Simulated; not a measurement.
# O9Ta2Na2Ca3, PBE: a self-consistent calculation at fixed positions

Program: an electronic-structure code (development build), plane waves with its own PAW datasets. The cell is disordered. It was generated, and needn't be a real material.

## Input

Lengths are in Å, energies in eV and positions fractional. Keys for the starting density, mixing and convergence are left out.

```yaml
crystal:
  lattice:
    - [6.399269, 0.019208, -0.670338]
    - [0.250756, 6.200501, 0.061757]
    - [0.404101, 1.408085, 6.215481]
  atoms:
    - { symbol: O, position: [0.755565, 0.861178, 0.883769] }
    - { symbol: O, position: [0.050111, 0.175613, 0.261883] }
    - { symbol: O, position: [0.432798, 0.981598, 0.765087] }
    - { symbol: O, position: [0.784687, 0.924184, 0.204556] }
    - { symbol: O, position: [0.579686, 0.219332, 0.718273] }
    - { symbol: O, position: [0.90219, 0.292583, 0.431814] }
    - { symbol: O, position: [0.808416, 0.11144, 0.65572] }
    - { symbol: O, position: [0.012608, 0.624368, 0.208041] }
    - { symbol: O, position: [0.442433, 0.834206, 0.56168] }
    - { symbol: Ta, position: [0.009421, 0.844185, 0.534701] }
    - { symbol: Ta, position: [0.356308, 0.603818, 0.987876] }
    - { symbol: Na, position: [0.648775, 0.58901, 0.405572] }
    - { symbol: Na, position: [0.479963, 0.165455, 0.294425] }
    - { symbol: Ca, position: [0.243409, 0.397933, 0.598235] }
    - { symbol: Ca, position: [0.088738, 0.013584, 0.953774] }
    - { symbol: Ca, position: [0.786064, 0.404944, 0.955029] }
kpoints:
  mp_grid: { grid: [3, 3, 3], shift: [0.5, 0.0, 0.5] }
magnetization:
  spin_polarized: false
scf:
  occupations: { method: fermi_dirac }
  lower_state_search: "off"
hamiltonian:
  pseudopotentials: { kind: paw }
  xc: pbe
basis:
  ecutwfc: 420
```

## Result

- Free energy: -33371.9376 eV per cell, -2085.7461 eV per atom (its zero depends on the PAW datasets)
- Energy extrapolated to zero smearing: -33371.7417 eV per cell
- Valence electrons: 128
- k-points at the start of the run: 14
- Spin: not polarised

Electrons near each atom are the smooth valence density's integral over a sphere (radii in Å: O 0.95, Ta 1.40, Na 1.40, Ca 1.40). The spheres may overlap, only waves up to 11 Å⁻¹ are summed, and the values aren't ionic charges.

| Atom | Electrons |
|---|---|
| O 1 | 5.36 |
| O 2 | 5.47 |
| O 3 | 5.38 |
| O 4 | 5.41 |
| O 5 | 5.48 |
| O 6 | 5.41 |
| O 7 | 5.45 |
| O 8 | 5.37 |
| O 9 | 5.39 |
| Ta 10 | 10.63 |
| Ta 11 | 10.78 |
| Na 12 | 8.42 |
| Na 13 | 8.33 |
| Ca 14 | 8.52 |
| Ca 15 | 8.59 |
| Ca 16 | 8.43 |

Long-wave Fourier components of the smooth valence density, as its integral over the cell times exp(-iG·r), in electrons:

| h k l | d, Å | Re | Im |
|---|---|---|---|
| 1 0 0 | 6.421 | 4.25 | 7.64 |
| 0 0 1 | 6.203 | -6.53 | 2.96 |
| 0 1 0 | 6.027 | 8.68 | -0.71 |
| 0 1 1 | 4.941 | -3.04 | 11.5 |
| 1 0 -1 | 4.575 | -3.67 | 7.28 |
| 1 1 0 | 4.514 | 8.78 | 4.99 |
| 1 0 1 | 4.356 | 3.96 | -9.99 |
| 1 -1 0 | 4.284 | 3.05 | 2.78 |
| 1 1 1 | 3.923 | 3.83 | 4.18 |
| 1 -1 -1 | 3.908 | 4.43 | 8.74 |
| 0 1 -1 | 3.891 | -1.46 | -3.09 |
| 1 1 -1 | 3.427 | 9.41 | -7.64 |
| 1 -1 1 | 3.236 | -3.88 | -5.45 |
| 2 0 0 | 3.210 | 7.91 | 6.39 |

This state isn't known to be the ground state.
